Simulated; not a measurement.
# S4SiInCd, revPBE: a self-consistent calculation at fixed positions

Program: an electronic-structure code (development build), plane waves with its own PAW datasets. The cell is a known structure type with other elements put in, at an estimated volume. It was generated, and needn't be a real material.

## Input

Lengths are in Å, energies in eV and positions fractional. Keys for the starting density, mixing and convergence are left out.

```yaml
crystal:
  lattice:
    - [3.938447, 0.0, 0.0]
    - [-1.969224, 3.410796, 0.0]
    - [0.0, 0.0, 12.801212]
  atoms:
    - { symbol: S, position: [0.0, 0.0, 0.342] }
    - { symbol: S, position: [0.3333, 0.6667, 0.102] }
    - { symbol: Si, position: [0.3333, 0.6667, 0.286] }
    - { symbol: In, position: [0.3333, 0.6667, 0.804] }
    - { symbol: Cd, position: [0.0, 0.0, 0.537] }
    - { symbol: S, position: [0.6667, 0.3333, 0.923] }
    - { symbol: S, position: [0.3333, 0.6667, 0.611] }
kpoints:
  mp_grid: { grid: [5, 5, 2], shift: [0.0, 0.0, 0.5] }
magnetization:
  spin_polarized: false
scf:
  occupations: { method: fermi_dirac }
  lower_state_search: "off"
hamiltonian:
  pseudopotentials: { kind: paw }
  xc: revpbe
basis:
  ecutwfc: 420
```

## Result

- Free energy: -18120.6406 eV per cell, -2588.6629 eV per atom (its zero depends on the PAW datasets)
- Energy extrapolated to zero smearing: -18120.5981 eV per cell
- Valence electrons: 61
- k-points at the start of the run: 15
- Spin: not polarised

Electrons near each atom are the smooth valence density's integral over a sphere (radii in Å: S 1.32, Si 1.40, In 1.40, Cd 1.40). The spheres may overlap, only waves up to 11 Å⁻¹ are summed, and the values aren't ionic charges.

| Atom | Electrons |
|---|---|
| S 1 | 5.40 |
| S 2 | 5.03 |
| Si 3 | 3.20 |
| In 4 | 11.34 |
| Cd 5 | 18.88 |
| S 6 | 5.05 |
| S 7 | 5.49 |

Long-wave Fourier components of the smooth valence density, as its integral over the cell times exp(-iG·r), in electrons:

| h k l | d, Å | Re | Im |
|---|---|---|---|
| 0 0 1 | 12.801 | -13.3 | 10.7 |
| 0 0 2 | 6.401 | 7.97 | -0.99 |
| 0 0 3 | 4.267 | -14.4 | 9.81 |
| 1 -1 0 | 3.411 | 8.09 | 11.1 |
| 0 1 0 | 3.411 | 8.10 | 11.1 |
| 1 0 0 | 3.411 | 8.10 | -11.1 |
| 1 -1 1 | 3.296 | -22.5 | -3.49 |
| 1 -1 -1 | 3.296 | -13.6 | 3.05 |
| 0 1 1 | 3.296 | -22.5 | -3.49 |
| 0 1 -1 | 3.296 | -13.6 | 3.04 |
| 1 0 1 | 3.296 | -13.6 | -3.04 |
| 1 0 -1 | 3.296 | -22.5 | 3.49 |
| 0 0 4 | 3.200 | 2.15 | -21.9 |
| 1 -1 2 | 3.010 | 15.0 | -10.8 |

This state isn't known to be the ground state.
